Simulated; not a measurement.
# CuO2Ca2Cl2, r2SCAN +U: a self-consistent calculation at fixed positions

Program: an electronic-structure code (development build), plane waves with its own PAW datasets. The cell matches entry 2002174 of the Crystallography Open Database, at 0.972 times its volume per atom.

## Input

Lengths are in Å, energies in eV and positions fractional. Keys for the starting density, mixing and convergence are left out.

```yaml
crystal:
  lattice:
    - [0.0, 3.82886, 0.0]
    - [3.82886, 0.0, 0.0]
    - [1.91443, 1.91443, -7.415569]
  atoms:
    - { symbol: Cu, position: [0.0, 0.0, 0.0] }
    - { symbol: O, position: [0.5, 0.0, 0.0] }
    - { symbol: O, position: [0.0, 0.5, 0.0] }
    - { symbol: Ca, position: [0.3957, 0.3957, 0.2086] }
    - { symbol: Ca, position: [0.6043, 0.6043, 0.7914] }
    - { symbol: Cl, position: [0.1826, 0.1826, 0.6348] }
    - { symbol: Cl, position: [0.8174, 0.8174, 0.3652] }
kpoints:
  mp_grid: { grid: [5, 5, 3], shift: [0.5, 0.5, 0.5] }
magnetization:
  spin_polarized: true
scf:
  occupations: { method: fermi_dirac }
hamiltonian:
  pseudopotentials: { kind: paw }
  xc: r2scan
  hubbard:
    projectors: all-electron-ortho-atomic
    sites: [{ species: Cu, l: d, u_eff: 5.59 }]
    double_counting: amf
total_charge: 2
basis:
  ecutwfc: 500
```

## Result

- Free energy: -13604.5373 eV per cell, -1943.5053 eV per atom (its zero depends on the PAW datasets)
- Energy extrapolated to zero smearing: -13604.4631 eV per cell
- Valence electrons: 63
- k-points at the start of the run: 24
- Spin: collinear
- Total spin moment of the cell: about 1.0 μB

Electrons near each atom are the smooth valence density's integral over a sphere (radii in Å: Cu 1.40, O 0.95, Ca 1.40, Cl 1.28). The spheres may overlap, only waves up to 11 Å⁻¹ are summed, and the values aren't ionic charges. The spin moments are the program's own, from other spheres that don't overlap.

| Atom | Electrons | Spin moment, μB |
|---|---|---|
| Cu 1 | 18.98 | -0.54 |
| O 2 | 5.63 | 0.31 |
| O 3 | 5.63 | 0.31 |
| Ca 4 | 8.38 | 0.00 |
| Ca 5 | 8.38 | 0.00 |
| Cl 6 | 6.00 | 0.40 |
| Cl 7 | 6.00 | 0.40 |

Eigenvalues of the Hubbard occupation matrices (spin up; spin down):

- Cu 1 3d: 0.23 0.99 0.99 1.00 1.00; 0.88 0.90 0.99 0.99 0.99

Long-wave Fourier components of the smooth valence density, as its integral over the cell times exp(-iG·r), in electrons:

| h k l | d, Å | Re | Im |
|---|---|---|---|
| 0 0 1 | 7.416 | 25.6 | 0.00 |
| 0 0 2 | 3.708 | 13.0 | 0.00 |
| 0 1 0 | 3.707 | 8.71 | 0.00 |
| 0 1 1 | 3.707 | 8.71 | 0.00 |
| 1 0 0 | 3.707 | 8.71 | 0.00 |
| 1 0 1 | 3.707 | 8.71 | 0.00 |
| 0 1 2 | 3.027 | 11.9 | 0.00 |
| 0 1 -1 | 3.027 | 11.9 | 0.00 |
| 1 0 2 | 3.027 | 11.9 | 0.00 |
| 1 0 -1 | 3.027 | 11.9 | 0.00 |
| 1 1 1 | 2.707 | 21.3 | 0.00 |
| 1 -1 0 | 2.707 | 21.3 | 0.00 |
| 1 1 0 | 2.543 | 4.42 | 0.00 |
| 1 1 2 | 2.543 | 4.42 | 0.00 |

This state isn't known to be the ground state.
